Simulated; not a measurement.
# Ag2As4Ce2, PBE: a self-consistent calculation at fixed positions

Program: an electronic-structure code (development build), plane waves with its own PAW datasets. The cell is strained, with displaced atoms. It was generated, and needn't be a real material.

## Input

Lengths are in Å, energies in eV and positions fractional. Keys for the starting density, mixing and convergence are left out.

```yaml
crystal:
  lattice:
    - [3.968291, -0.005717, 0.050023]
    - [-0.005717, 4.139672, 0.107105]
    - [0.129129, 0.276482, 10.479894]
  atoms:
    - { symbol: Ag, position: [0.737856, 0.245796, 0.997429] }
    - { symbol: Ag, position: [0.243623, 0.755396, 0.999044] }
    - { symbol: As, position: [0.254302, 0.266574, 0.177295] }
    - { symbol: As, position: [0.750534, 0.761614, 0.823274] }
    - { symbol: Ce, position: [0.231199, 0.236085, 0.729274] }
    - { symbol: Ce, position: [0.749125, 0.740436, 0.27453] }
    - { symbol: As, position: [0.762501, 0.260056, 0.497523] }
    - { symbol: As, position: [0.212651, 0.754526, 0.505876] }
kpoints:
  mp_grid: { grid: [5, 4, 2], shift: [0.0, 0.5, 0.5] }
magnetization:
  spin_polarized: false
scf:
  occupations: { method: fermi_dirac }
  lower_state_search: "off"
hamiltonian:
  pseudopotentials: { kind: paw }
  xc: pbe
basis:
  ecutwfc: 420
```

## Result

- Free energy: -47762.9553 eV per cell, -5970.3694 eV per atom (its zero depends on the PAW datasets)
- Energy extrapolated to zero smearing: -47762.7553 eV per cell
- Valence electrons: 122
- k-points at the start of the run: 20
- Spin: not polarised

Electrons near each atom are the smooth valence density's integral over a sphere (radii in Å: Ag 1.40, As 1.40, Ce 1.40). The spheres may overlap, only waves up to 11 Å⁻¹ are summed, and the values aren't ionic charges.

| Atom | Electrons |
|---|---|
| Ag 1 | 18.16 |
| Ag 2 | 18.17 |
| As 3 | 14.15 |
| As 4 | 14.19 |
| Ce 5 | 9.36 |
| Ce 6 | 9.34 |
| As 7 | 13.98 |
| As 8 | 13.97 |

Long-wave Fourier components of the smooth valence density, as its integral over the cell times exp(-iG·r), in electrons:

| h k l | d, Å | Re | Im |
|---|---|---|---|
| 0 0 1 | 10.467 | 17.4 | 0.73 |
| 0 0 2 | 5.233 | 26.6 | 0.62 |
| 0 1 0 | 4.135 | 0.34 | 0.05 |
| 1 0 0 | 3.967 | 3.60 | 0.30 |
| 0 1 1 | 3.917 | -7.26 | 2.76 |
| 0 1 -1 | 3.779 | 9.69 | -2.93 |
| 1 0 1 | 3.741 | -12.1 | 0.72 |
| 1 0 -1 | 3.679 | 3.64 | -1.56 |
| 0 0 3 | 3.489 | -10.9 | 1.57 |
| 0 1 2 | 3.330 | -18.1 | 1.37 |
| 1 0 2 | 3.200 | -18.5 | 0.25 |
| 0 1 -2 | 3.165 | 18.4 | -1.14 |
| 1 0 -2 | 3.124 | 22.8 | 0.41 |
| 1 -1 0 | 2.868 | -15.8 | -2.58 |

This state isn't known to be the ground state.
